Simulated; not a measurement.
# Si2Os3Lu, PBE: a self-consistent calculation at fixed positions

Program: an electronic-structure code (development build), plane waves with its own PAW datasets. The cell is a known structure type with other elements put in, then strained and with its atoms displaced. It was generated, and needn't be a real material.

## Input

Lengths are in Å, energies in eV and positions fractional. Keys for the starting density, mixing and convergence are left out.

```yaml
crystal:
  lattice:
    - [5.893818, 0.00078, 0.006693]
    - [-2.946233, 5.0991, -0.0007]
    - [0.003759, 0.001716, 3.306912]
  atoms:
    - { symbol: Si, position: [0.320658, 0.66323, 0.981197] }
    - { symbol: Si, position: [0.707796, 0.347528, 0.003517] }
    - { symbol: Os, position: [0.518452, 0.022879, 0.480919] }
    - { symbol: Os, position: [0.550647, 0.530482, 0.532452] }
    - { symbol: Os, position: [0.987325, 0.49432, 0.51376] }
    - { symbol: Lu, position: [0.001149, 0.013575, 0.053504] }
kpoints:
  mp_grid: { grid: [4, 4, 5], shift: [0.0, 0.0, 0.0] }
magnetization:
  spin_polarized: false
scf:
  occupations: { method: gaussian, width: 0.0119 }
  lower_state_search: "off"
hamiltonian:
  pseudopotentials: { kind: paw }
  xc: pbe
basis:
  ecutwfc: 420
```

## Result

- Free energy: -50157.9982 eV per cell, -8359.6664 eV per atom (its zero depends on the PAW datasets)
- Energy extrapolated to zero smearing: -50157.9980 eV per cell
- Valence electrons: 81
- k-points at the start of the run: 42
- Spin: not polarised

Electrons near each atom are the smooth valence density's integral over a sphere (radii in Å: Si 1.40, Os 1.40, Lu 1.40). The spheres may overlap, only waves up to 11 Å⁻¹ are summed, and the values aren't ionic charges.

| Atom | Electrons |
|---|---|
| Si 1 | 4.14 |
| Si 2 | 5.04 |
| Os 3 | 15.07 |
| Os 4 | 15.02 |
| Os 5 | 15.44 |
| Lu 6 | 22.72 |

Long-wave Fourier components of the smooth valence density, as its integral over the cell times exp(-iG·r), in electrons:

| h k l | d, Å | Re | Im |
|---|---|---|---|
| 1 0 0 | 5.104 | 7.31 | 6.69 |
| 1 -1 0 | 5.102 | 5.16 | -0.76 |
| 0 1 0 | 5.099 | 5.59 | -1.61 |
| 0 0 1 | 3.307 | -9.85 | -4.12 |
| 2 -1 0 | 2.947 | 10.7 | 2.87 |
| 1 1 0 | 2.945 | 8.97 | -4.88 |
| 1 -2 0 | 2.945 | 9.88 | 0.66 |
| 1 0 1 | 2.778 | 22.1 | -9.56 |
| 1 -1 1 | 2.777 | 23.4 | -0.58 |
| 0 1 1 | 2.776 | 21.5 | -10.2 |
| 0 1 -1 | 2.773 | 23.6 | 7.52 |
| 1 -1 -1 | 2.773 | 22.3 | 6.32 |
| 1 0 -1 | 2.772 | 22.8 | 1.11 |
| 2 0 0 | 2.552 | 35.2 | -4.98 |

This state isn't known to be the ground state.
